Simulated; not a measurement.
# Sr2Au2Bi2, PBE: a self-consistent calculation at fixed positions

Program: an electronic-structure code (development build), plane waves with its own PAW datasets. The cell is strained, with displaced atoms. It was generated, and needn't be a real material.

## Input

Lengths are in Å, energies in eV and positions fractional. Keys for the starting density, mixing and convergence are left out.

```yaml
crystal:
  lattice:
    - [2.368444, 4.115859, 0.054204]
    - [-2.339566, 4.099186, 0.037595]
    - [0.030055, 0.095909, 8.896493]
  atoms:
    - { symbol: Sr, position: [0.340238, 0.314773, 0.25205] }
    - { symbol: Sr, position: [0.663992, 0.662856, 0.753258] }
    - { symbol: Au, position: [0.009579, 0.998109, 0.002717] }
    - { symbol: Au, position: [0.99336, 0.997439, 0.499035] }
    - { symbol: Bi, position: [0.325995, 0.34885, 0.752635] }
    - { symbol: Bi, position: [0.648918, 0.673079, 0.245763] }
kpoints:
  mp_grid: { grid: [5, 5, 2], shift: [0.5, 0.5, 0.0] }
magnetization:
  spin_polarized: false
scf:
  occupations: { method: fermi_dirac, width: 0.0101 }
  lower_state_search: "off"
hamiltonian:
  pseudopotentials: { kind: paw }
  xc: pbe
basis:
  ecutwfc: 420
```

## Result

- Free energy: -58177.4158 eV per cell, -9696.2360 eV per atom (its zero depends on the PAW datasets)
- Energy extrapolated to zero smearing: -58177.4156 eV per cell
- Valence electrons: 88
- k-points at the start of the run: 26
- Spin: not polarised

Electrons near each atom are the smooth valence density's integral over a sphere (radii in Å: Sr 1.40, Au 1.40, Bi 1.40). The spheres may overlap, only waves up to 11 Å⁻¹ are summed, and the values aren't ionic charges.

| Atom | Electrons |
|---|---|
| Sr 1 | 8.35 |
| Sr 2 | 8.34 |
| Au 3 | 17.67 |
| Au 4 | 17.67 |
| Bi 5 | 13.07 |
| Bi 6 | 13.07 |

Long-wave Fourier components of the smooth valence density, as the integral over the cell of the density times exp(-iG·r), in electrons:

| h k l | d, Å | Re | Im |
|---|---|---|---|
| 0 0 1 | 8.895 | 0.66 | -0.41 |
| 0 0 2 | 4.447 | -5.09 | -0.10 |
| 1 1 0 | 4.107 | 13.5 | -0.32 |
| 1 0 0 | 4.097 | 11.6 | -1.04 |
| 0 1 0 | 4.072 | 12.6 | 0.74 |
| 1 1 1 | 3.760 | -7.71 | -1.65 |
| 1 0 1 | 3.745 | 6.32 | -0.07 |
| 0 1 1 | 3.710 | 5.97 | -1.97 |
| 1 1 -1 | 3.698 | 7.23 | -1.78 |
| 1 0 -1 | 3.697 | -6.81 | -2.28 |
| 0 1 -1 | 3.696 | -6.45 | 2.37 |
| 1 1 2 | 3.051 | 35.2 | 0.10 |
| 1 0 2 | 3.039 | 37.5 | 0.08 |
| 0 1 2 | 3.011 | 36.6 | -0.30 |

This state isn't known to be the ground state.
